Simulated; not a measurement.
# I2Na2O8, r2SCAN with spin-orbit coupling: a self-consistent calculation at fixed positions

Program: an electronic-structure code (development build), plane waves with its own PAW datasets. The cell is strained, with displaced atoms. It was generated, and needn't be a real material.

## Input

Lengths are in Å, energies in eV and positions fractional. Keys for the starting density, mixing and convergence are left out.

```yaml
crystal:
  lattice:
    - [-0.106277, 5.315632, -0.260142]
    - [5.311339, -0.106277, -0.055517]
    - [2.664754, 2.896239, -6.035065]
  atoms:
    - { symbol: I, position: [0.991619, 0.983434, 0.007439] }
    - { symbol: I, position: [0.745697, 0.248953, 0.506271] }
    - { symbol: Na, position: [0.488711, 0.493755, 0.014324] }
    - { symbol: Na, position: [0.248723, 0.747262, 0.50262] }
    - { symbol: O, position: [0.263148, 0.313414, 0.816668] }
    - { symbol: O, position: [0.069487, 0.176815, 0.316892] }
    - { symbol: O, position: [0.92073, 0.868536, 0.819523] }
    - { symbol: O, position: [0.624595, 0.493658, 0.330234] }
    - { symbol: O, position: [0.495995, 0.934072, 0.681308] }
    - { symbol: O, position: [0.691273, 0.060247, 0.18391] }
    - { symbol: O, position: [0.834519, 0.383227, 0.671898] }
    - { symbol: O, position: [0.129922, 0.757339, 0.168171] }
kpoints:
  mp_grid: { grid: [4, 4, 3], shift: [0.5, 0.0, 0.5] }
magnetization:
  noncollinear: true
  spin_orbit: true
scf:
  occupations: { method: gaussian, width: 0.0223 }
hamiltonian:
  pseudopotentials: { kind: paw_fr }
  xc: r2scan
basis:
  ecutwfc: 500
```

## Result

- Free energy: -22544.1192 eV per cell, -1878.6766 eV per atom (its zero depends on the PAW datasets)
- Energy extrapolated to zero smearing: -22544.1192 eV per cell
- Valence electrons: 100
- k-points at the start of the run: 24
- Spin: spinor wavefunctions, with every site's spin moment under 0.01 μB

Electrons near each atom are the smooth valence density's integral over a sphere (radii in Å: I 1.40, Na 1.40, O 0.95). The spheres may overlap, only waves up to 11 Å⁻¹ are summed, and the values aren't ionic charges.

| Atom | Electrons |
|---|---|
| I 1 | 16.61 |
| I 2 | 16.60 |
| Na 3 | 8.26 |
| Na 4 | 8.25 |
| O 5 | 5.71 |
| O 6 | 5.71 |
| O 7 | 5.69 |
| O 8 | 5.73 |
| O 9 | 5.82 |
| O 10 | 5.81 |
| O 11 | 5.73 |
| O 12 | 5.78 |

Long-wave Fourier components of the smooth valence density, as its integral over the cell times exp(-iG·r), in electrons:

| h k l | d, Å | Re | Im |
|---|---|---|---|
| 0 0 1 | 5.855 | -0.35 | -0.47 |
| 1 0 1 | 5.013 | 10.1 | -10.5 |
| 0 1 1 | 4.878 | 10.5 | 11.0 |
| 0 1 0 | 4.791 | 9.93 | -8.39 |
| 1 0 0 | 4.653 | 9.34 | 9.57 |
| 1 -1 0 | 3.828 | 0.53 | -0.63 |
| 1 1 1 | 3.672 | -0.24 | 2.02 |
| 1 0 2 | 3.301 | 5.69 | 5.03 |
| 1 -1 1 | 3.287 | 35.7 | -1.90 |
| 1 1 2 | 3.237 | 36.5 | -0.65 |
| 0 1 2 | 3.181 | 4.51 | -4.43 |
| 1 -1 -1 | 3.127 | 35.6 | 1.67 |
| 0 1 -1 | 3.109 | 6.23 | 7.50 |
| 1 0 -1 | 3.003 | 5.73 | -5.49 |

This state isn't known to be the ground state.
